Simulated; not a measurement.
# Cr2Ge2Ce2, a composed functional: a self-consistent calculation at fixed positions

Program: an electronic-structure code (development build), plane waves with its own PAW datasets. The cell is a known structure type with other elements put in, then strained and with its atoms displaced. It was generated, and needn't be a real material.

## Input

Lengths are in Å, energies in eV and positions fractional. Keys for the starting density, mixing and convergence are left out.

```yaml
crystal:
  lattice:
    - [3.969602, -0.071402, -0.003602]
    - [-0.071402, 3.875916, 0.009528]
    - [-0.006792, 0.017966, 7.513783]
  atoms:
    - { symbol: Cr, position: [0.718305, 0.237027, 0.006238] }
    - { symbol: Cr, position: [0.317191, 0.791444, 0.024539] }
    - { symbol: Ge, position: [0.22633, 0.289816, 0.257403] }
    - { symbol: Ge, position: [0.78316, 0.726865, 0.782493] }
    - { symbol: Ce, position: [0.186475, 0.211959, 0.673692] }
    - { symbol: Ce, position: [0.760896, 0.736967, 0.347514] }
kpoints:
  mp_grid: { grid: [3, 3, 1], shift: [0, 0, 0] }
magnetization:
  spin_polarized: false
scf:
  occupations: { method: gaussian, width: 0.0342 }
hamiltonian:
  pseudopotentials: { kind: paw }
  xc: { preset: r2scan0, exx: 0.248 }
basis:
  ecutwfc: 500
```

## Result

The hybrid ran on the mesh above. Its free energy and density were then corrected to a 5×5×3 mesh, by adding the change that an r2SCAN run showed between the two meshes.

- Free energy: -28539.4529 eV per cell, -4756.5755 eV per atom (its zero depends on the PAW datasets)
- Valence electrons: 80
- k-points at the start of the run: 5
- Spin: not polarised

Electrons near each atom are the smooth valence density's integral over a sphere (radii in Å: Cr 1.40, Ge 1.40, Ce 1.40). The spheres may overlap, only waves up to 11 Å⁻¹ are summed, and the values aren't ionic charges.

| Atom | Electrons |
|---|---|
| Cr 1 | 13.45 |
| Cr 2 | 13.45 |
| Ge 3 | 13.34 |
| Ge 4 | 13.40 |
| Ce 5 | 9.43 |
| Ce 6 | 9.38 |

Long-wave Fourier components of the smooth valence density, as its integral over the cell times exp(-iG·r), in electrons:

| h k l | d, Å | Re | Im |
|---|---|---|---|
| 0 0 1 | 7.514 | 17.5 | -2.09 |
| 1 0 0 | 3.968 | 0.38 | 1.17 |
| 0 1 0 | 3.874 | 0.40 | 0.05 |
| 0 0 2 | 3.757 | -5.87 | 2.07 |
| 1 0 -1 | 3.511 | 5.18 | -0.46 |
| 1 0 1 | 3.506 | -19.6 | 5.56 |
| 0 1 1 | 3.450 | -6.93 | 3.72 |
| 0 1 -1 | 3.437 | 12.8 | -0.79 |
| 1 -1 0 | 2.824 | 7.32 | 0.86 |
| 1 0 -2 | 2.730 | 1.27 | 1.21 |
| 1 0 2 | 2.726 | -19.8 | 3.62 |
| 1 1 0 | 2.723 | -9.68 | -3.74 |
| 0 1 2 | 2.703 | -0.96 | -1.86 |
| 0 1 -2 | 2.691 | 12.8 | 3.06 |

This state isn't known to be the ground state.
